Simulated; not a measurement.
# PdAl2Cl6, r2SCAN: a self-consistent calculation at fixed positions

Program: an electronic-structure code (development build), plane waves with its own PAW datasets. The cell is a known structure type with other elements put in, at an estimated volume. It was generated, and needn't be a real material.

## Input

Lengths are in Å, energies in eV and positions fractional. Keys for the starting density, mixing and convergence are left out.

```yaml
crystal:
  lattice:
    - [0.0, 4.60071112, 4.60071112]
    - [4.60071112, 0.0, 4.60071112]
    - [4.60071112, 4.60071112, 0.0]
  atoms:
    - { symbol: Pd, position: [0.0, 0.0, 0.0] }
    - { symbol: Al, position: [0.25, 0.25, 0.25] }
    - { symbol: Al, position: [0.75, 0.75, 0.75] }
    - { symbol: Cl, position: [0.7632, 0.2368, 0.2368] }
    - { symbol: Cl, position: [0.2368, 0.7632, 0.2368] }
    - { symbol: Cl, position: [0.2368, 0.7632, 0.7632] }
    - { symbol: Cl, position: [0.7632, 0.2368, 0.7632] }
    - { symbol: Cl, position: [0.2368, 0.2368, 0.7632] }
    - { symbol: Cl, position: [0.7632, 0.7632, 0.2368] }
kpoints:
  mp_grid: { grid: [4, 4, 4], shift: [0.0, 0.0, 0.0] }
magnetization:
  spin_polarized: false
scf:
  occupations: { method: fermi_dirac }
  lower_state_search: "off"
hamiltonian:
  pseudopotentials: { kind: paw }
  xc: r2scan
basis:
  ecutwfc: 500
```

## Result

- Free energy: -14570.6890 eV per cell, -1618.9654 eV per atom (its zero depends on the PAW datasets)
- Energy extrapolated to zero smearing: -14570.6713 eV per cell
- Valence electrons: 66
- k-points at the start of the run: 8
- Spin: not polarised

Electrons near each atom are the smooth valence density's integral over a sphere (radii in Å: Pd 1.40, Al 1.40, Cl 1.28). The spheres may overlap, only waves up to 11 Å⁻¹ are summed, and the values aren't ionic charges.

| Atom | Electrons |
|---|---|
| Pd 1 | 18.28 |
| Al 2 | 1.49 |
| Al 3 | 1.49 |
| Cl 4 | 6.32 |
| Cl 5 | 6.32 |
| Cl 6 | 6.32 |
| Cl 7 | 6.32 |
| Cl 8 | 6.32 |
| Cl 9 | 6.32 |

Long-wave Fourier components of the smooth valence density, as its integral over the cell times exp(-iG·r), in electrons:

| h k l | d, Å | Re | Im |
|---|---|---|---|
| 0 0 1 | 5.312 | 18.1 | 0.00 |
| 0 1 0 | 5.312 | 18.1 | 0.00 |
| 1 0 0 | 5.312 | 18.1 | 0.00 |
| 1 1 1 | 5.312 | 18.1 | 0.00 |
| 0 1 1 | 4.601 | 22.4 | 0.00 |
| 1 0 1 | 4.601 | 22.4 | 0.00 |
| 1 1 0 | 4.601 | 22.4 | 0.00 |
| 0 1 -1 | 3.253 | 5.63 | 0.00 |
| 1 0 -1 | 3.253 | 5.63 | 0.00 |
| 1 1 2 | 3.253 | 5.63 | 0.00 |
| 1 2 1 | 3.253 | 5.63 | 0.00 |
| 1 -1 0 | 3.253 | 5.63 | 0.00 |
| 2 1 1 | 3.253 | 5.63 | 0.00 |
| 0 1 2 | 2.774 | 10.3 | 0.00 |

This state isn't known to be the ground state.
